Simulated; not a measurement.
# Na4Cr4Se8, a composed functional: a self-consistent calculation at fixed positions

Program: an electronic-structure code (development build), plane waves with its own PAW datasets. The cell is a slab in vacuum. It was generated, and needn't be a real material.

## Input

Lengths are in Å, energies in eV and positions fractional. Keys for the starting density, mixing and convergence are left out.

```yaml
crystal:
  lattice:
    - [6.636129, 0.0, 0.0]
    - [2.222407, 7.007019, 0.0]
    - [0.0, 0.0, 15.161501]
  atoms:
    - { symbol: Na, position: [0.240893, 0.493841, 0.061679] }
    - { symbol: Na, position: [0.748605, 0.499276, 0.196501] }
    - { symbol: Na, position: [0.260127, 0.488558, 0.317494] }
    - { symbol: Na, position: [0.762621, 0.513283, 0.441663] }
    - { symbol: Cr, position: [0.760552, 0.001, 0.05802] }
    - { symbol: Cr, position: [0.23867, 0.015044, 0.189748] }
    - { symbol: Cr, position: [0.762696, 0.001505, 0.320293] }
    - { symbol: Cr, position: [0.245394, 0.003562, 0.439187] }
    - { symbol: Se, position: [0.482333, 0.791626, 0.061392] }
    - { symbol: Se, position: [0.011758, 0.798654, 0.19005] }
    - { symbol: Se, position: [0.529461, 0.802738, 0.327669] }
    - { symbol: Se, position: [0.003101, 0.799659, 0.447676] }
    - { symbol: Se, position: [0.011464, 0.184173, 0.060505] }
    - { symbol: Se, position: [0.557919, 0.191809, 0.181324] }
    - { symbol: Se, position: [0.021113, 0.200075, 0.319063] }
    - { symbol: Se, position: [0.523517, 0.197829, 0.448828] }
kpoints:
  mp_grid: { grid: [3, 3, 1], shift: [0.5, 0.5, 0.0] }
magnetization:
  spin_polarized: false
scf:
  occupations: { method: fermi_dirac }
  lower_state_search: "off"
hamiltonian:
  pseudopotentials: { kind: paw }
  xc: { exchange: rpbe, correlation: lyp }
basis:
  ecutwfc: 420
```

## Result

- Free energy: -63296.4416 eV per cell, -3956.0276 eV per atom (its zero depends on the PAW datasets)
- Energy extrapolated to zero smearing: -63295.9254 eV per cell
- Valence electrons: 220
- k-points at the start of the run: 5
- Spin: not polarised

Electrons near each atom are the smooth valence density's integral over a sphere (radii in Å: Na 1.40, Cr 1.40, Se 1.40). The spheres may overlap, only waves up to 11 Å⁻¹ are summed, and the values aren't ionic charges.

| Atom | Electrons |
|---|---|
| Na 1 | 8.18 |
| Na 2 | 8.23 |
| Na 3 | 8.21 |
| Na 4 | 8.21 |
| Cr 5 | 12.97 |
| Cr 6 | 13.03 |
| Cr 7 | 13.14 |
| Cr 8 | 12.98 |
| Se 9 | 14.89 |
| Se 10 | 15.02 |
| Se 11 | 15.06 |
| Se 12 | 14.96 |
| Se 13 | 14.99 |
| Se 14 | 15.05 |
| Se 15 | 15.12 |
| Se 16 | 14.91 |

Long-wave Fourier components of the smooth valence density, as the integral over the cell of the density times exp(-iG·r), in electrons:

| h k l | d, Å | Re | Im |
|---|---|---|---|
| 0 0 1 | 15.162 | -3.76 | -137 |
| 0 0 2 | 7.581 | 8.14 | 1.79 |
| 0 1 0 | 7.007 | 56.5 | -0.86 |
| 0 1 1 | 6.361 | -1.19 | -36.0 |
| 0 1 -1 | 6.361 | 1.09 | 33.2 |
| 1 0 0 | 6.326 | 4.71 | 4.02 |
| 1 0 1 | 5.838 | 4.04 | -2.27 |
| 1 0 -1 | 5.838 | -2.88 | 4.96 |
| 1 1 0 | 5.615 | 5.29 | 1.02 |
| 1 1 1 | 5.266 | 4.75 | -10.8 |
| 1 1 -1 | 5.266 | 5.83 | -4.86 |
| 0 1 2 | 5.146 | 1.24 | 1.57 |
| 0 1 -2 | 5.146 | 5.22 | 1.68 |
| 0 0 3 | 5.054 | -1.22 | -54.6 |

This state isn't known to be the ground state. Spin polarisation was switched off, and a magnetic state may lie much lower.
